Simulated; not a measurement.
# Cd3Nb, PBE: a self-consistent calculation at fixed positions

Program: an electronic-structure code (development build), plane waves with its own PAW datasets. The cell is a known structure type with other elements put in, at an estimated volume. It was generated, and needn't be a real material.

## Input

Lengths are in Å, energies in eV and positions fractional. Keys for the starting density, mixing and convergence are left out.

```yaml
crystal:
  lattice:
    - [4.564817, 0.0, 0.0]
    - [0.0, 4.564817, 0.0]
    - [0.0, 0.0, 4.564817]
  atoms:
    - { symbol: Cd, position: [0.0, 0.5, 0.5] }
    - { symbol: Cd, position: [0.5, 0.0, 0.5] }
    - { symbol: Cd, position: [0.5, 0.5, 0.0] }
    - { symbol: Nb, position: [0.0, 0.0, 0.0] }
kpoints:
  mp_grid: { grid: [4, 4, 4], shift: [0.5, 0.5, 0.5] }
magnetization:
  spin_polarized: false
scf:
  occupations: { method: fermi_dirac }
  lower_state_search: "off"
hamiltonian:
  pseudopotentials: { kind: paw }
  xc: pbe
basis:
  ecutwfc: 420
```

## Result

- Free energy: -29314.5353 eV per cell, -7328.6338 eV per atom (its zero depends on the PAW datasets)
- Energy extrapolated to zero smearing: -29314.4905 eV per cell
- Valence electrons: 73
- k-points at the start of the run: 4
- Spin: not polarised

Electrons near each atom are the smooth valence density's integral over a sphere (radii in Å: Cd 1.40, Nb 1.40). The spheres may overlap, only waves up to 11 Å⁻¹ are summed, and the values aren't ionic charges.

| Atom | Electrons |
|---|---|
| Cd 1 | 18.69 |
| Cd 2 | 18.69 |
| Cd 3 | 18.69 |
| Nb 4 | 10.92 |

Long-wave Fourier components of the smooth valence density, as its integral over the cell times exp(-iG·r), in electrons:

| h k l | d, Å | Re | Im |
|---|---|---|---|
| 0 0 1 | 4.565 | -7.03 | 0.00 |
| 0 1 0 | 4.565 | -7.03 | 0.00 |
| 1 0 0 | 4.565 | -7.03 | 0.00 |
| 0 1 1 | 3.228 | -6.94 | 0.00 |
| 0 1 -1 | 3.228 | -6.94 | 0.00 |
| 1 0 1 | 3.228 | -6.94 | 0.00 |
| 1 0 -1 | 3.228 | -6.94 | 0.00 |
| 1 1 0 | 3.228 | -6.94 | 0.00 |
| 1 -1 0 | 3.228 | -6.94 | 0.00 |
| 1 1 1 | 2.635 | 42.3 | 0.00 |
| 1 1 -1 | 2.635 | 42.3 | 0.00 |
| 1 -1 1 | 2.635 | 42.3 | 0.00 |
| 1 -1 -1 | 2.635 | 42.3 | 0.00 |
| 0 0 2 | 2.282 | 36.7 | 0.00 |

This state isn't known to be the ground state.
